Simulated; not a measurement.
# Ba4Hg4Ge4Se16, a composed functional: a self-consistent calculation at fixed positions

Program: an electronic-structure code (development build), plane waves with its own PAW datasets. The cell is a slab in vacuum. It was generated, and needn't be a real material.

## Input

Lengths are in Å, energies in eV and positions fractional. Keys for the starting density, mixing and convergence are left out.

```yaml
crystal:
  lattice:
    - [6.407929, 0.0, 0.0]
    - [-2.654642, -5.84308, 0.0]
    - [0.0, 0.0, 34.09444]
  atoms:
    - { symbol: Ba, position: [0.039602, 0.055316, 0.056655] }
    - { symbol: Ba, position: [0.09199, 0.093441, 0.368058] }
    - { symbol: Ba, position: [0.048282, 0.112537, 0.21079] }
    - { symbol: Ba, position: [0.154014, 0.113218, 0.53599] }
    - { symbol: Hg, position: [0.610488, 0.30412, 0.137668] }
    - { symbol: Hg, position: [0.702715, 0.396651, 0.454184] }
    - { symbol: Hg, position: [0.310302, 0.685507, 0.29251] }
    - { symbol: Hg, position: [0.453865, 0.849022, 0.60777] }
    - { symbol: Ge, position: [0.288255, 0.706109, 0.130413] }
    - { symbol: Ge, position: [0.401036, 0.822912, 0.449276] }
    - { symbol: Ge, position: [0.748341, 0.346511, 0.296612] }
    - { symbol: Ge, position: [0.843178, 0.408471, 0.609021] }
    - { symbol: Se, position: [0.008454, 0.493889, 0.235258] }
    - { symbol: Se, position: [0.054474, 0.637734, 0.554349] }
    - { symbol: Se, position: [0.534436, 0.958825, 0.191132] }
    - { symbol: Se, position: [0.633539, 0.085322, 0.503784] }
    - { symbol: Se, position: [0.943795, 0.490025, 0.022842] }
    - { symbol: Se, position: [0.039226, 0.570394, 0.344931] }
    - { symbol: Se, position: [0.465993, 0.925327, 0.075974] }
    - { symbol: Se, position: [0.626781, 0.095787, 0.401984] }
    - { symbol: Se, position: [0.939144, 0.747628, 0.132309] }
    - { symbol: Se, position: [0.042677, 0.840604, 0.448202] }
    - { symbol: Se, position: [0.720899, 0.976793, 0.289571] }
    - { symbol: Se, position: [0.902668, 0.054645, 0.610939] }
    - { symbol: Se, position: [0.216047, 0.3508, 0.132523] }
    - { symbol: Se, position: [0.293855, 0.423463, 0.445282] }
    - { symbol: Se, position: [0.36298, 0.240253, 0.289745] }
    - { symbol: Se, position: [0.451229, 0.364069, 0.606367] }
kpoints:
  mp_grid: { grid: [3, 3, 1], shift: [0.0, 0.0, 0.0] }
magnetization:
  spin_polarized: false
scf:
  occupations: { method: fermi_dirac, width: 0.0201 }
  lower_state_search: "off"
hamiltonian:
  pseudopotentials: { kind: paw }
  xc:
    exchange: { pbe: { weight: 1.0, kappa: 1.064, mu: 0.136 } }
    correlation: lda
basis:
  ecutwfc: 420
```

## Result

- Free energy: -183414.8579 eV per cell, -6550.5306 eV per atom (its zero depends on the PAW datasets)
- Energy extrapolated to zero smearing: -183414.8389 eV per cell
- Valence electrons: 432
- k-points at the start of the run: 5
- Spin: not polarised

Electrons near each atom are the smooth valence density's integral over a sphere (radii in Å: Ba 1.40, Hg 1.40, Ge 1.40, Se 1.40). The spheres may overlap, only waves up to 11 Å⁻¹ are summed, and the values aren't ionic charges.

| Atom | Electrons |
|---|---|
| Ba 1 | 7.35 |
| Ba 2 | 7.39 |
| Ba 3 | 7.48 |
| Ba 4 | 7.43 |
| Hg 5 | 18.51 |
| Hg 6 | 18.68 |
| Hg 7 | 18.73 |
| Hg 8 | 18.46 |
| Ge 9 | 13.28 |
| Ge 10 | 13.08 |
| Ge 11 | 13.08 |
| Ge 12 | 12.84 |
| Se 13 | 15.14 |
| Se 14 | 15.01 |
| Se 15 | 14.94 |
| Se 16 | 15.07 |
| Se 17 | 14.76 |
| Se 18 | 15.17 |
| Se 19 | 15.02 |
| Se 20 | 15.15 |
| Se 21 | 15.07 |
| Se 22 | 15.08 |
| Se 23 | 15.17 |
| Se 24 | 15.01 |
| Se 25 | 15.35 |
| Se 26 | 15.06 |
| Se 27 | 15.15 |
| Se 28 | 14.97 |

Long-wave Fourier components of the smooth valence density, as its integral over the cell times exp(-iG·r), in electrons:

| h k l | d, Å | Re | Im |
|---|---|---|---|
| 0 0 1 | 34.094 | -107 | -167 |
| 0 0 2 | 17.047 | 33.7 | -74.4 |
| 0 0 3 | 11.365 | -21.9 | 7.49 |
| 0 0 4 | 8.524 | -46.8 | -35.1 |
| 0 0 5 | 6.819 | -1.32 | -34.1 |
| 0 1 0 | 5.843 | -2.90 | -15.7 |
| 1 0 0 | 5.834 | -4.06 | -5.73 |
| 0 1 1 | 5.759 | -13.9 | 18.5 |
| 0 1 -1 | 5.759 | -3.73 | 5.64 |
| 1 0 1 | 5.750 | -1.05 | -7.42 |
| 1 0 -1 | 5.750 | 29.0 | -11.3 |
| 0 0 6 | 5.682 | -34.4 | 125 |
| 0 1 2 | 5.527 | 9.19 | -0.61 |
| 0 1 -2 | 5.527 | 1.59 | 11.2 |

This state isn't known to be the ground state.
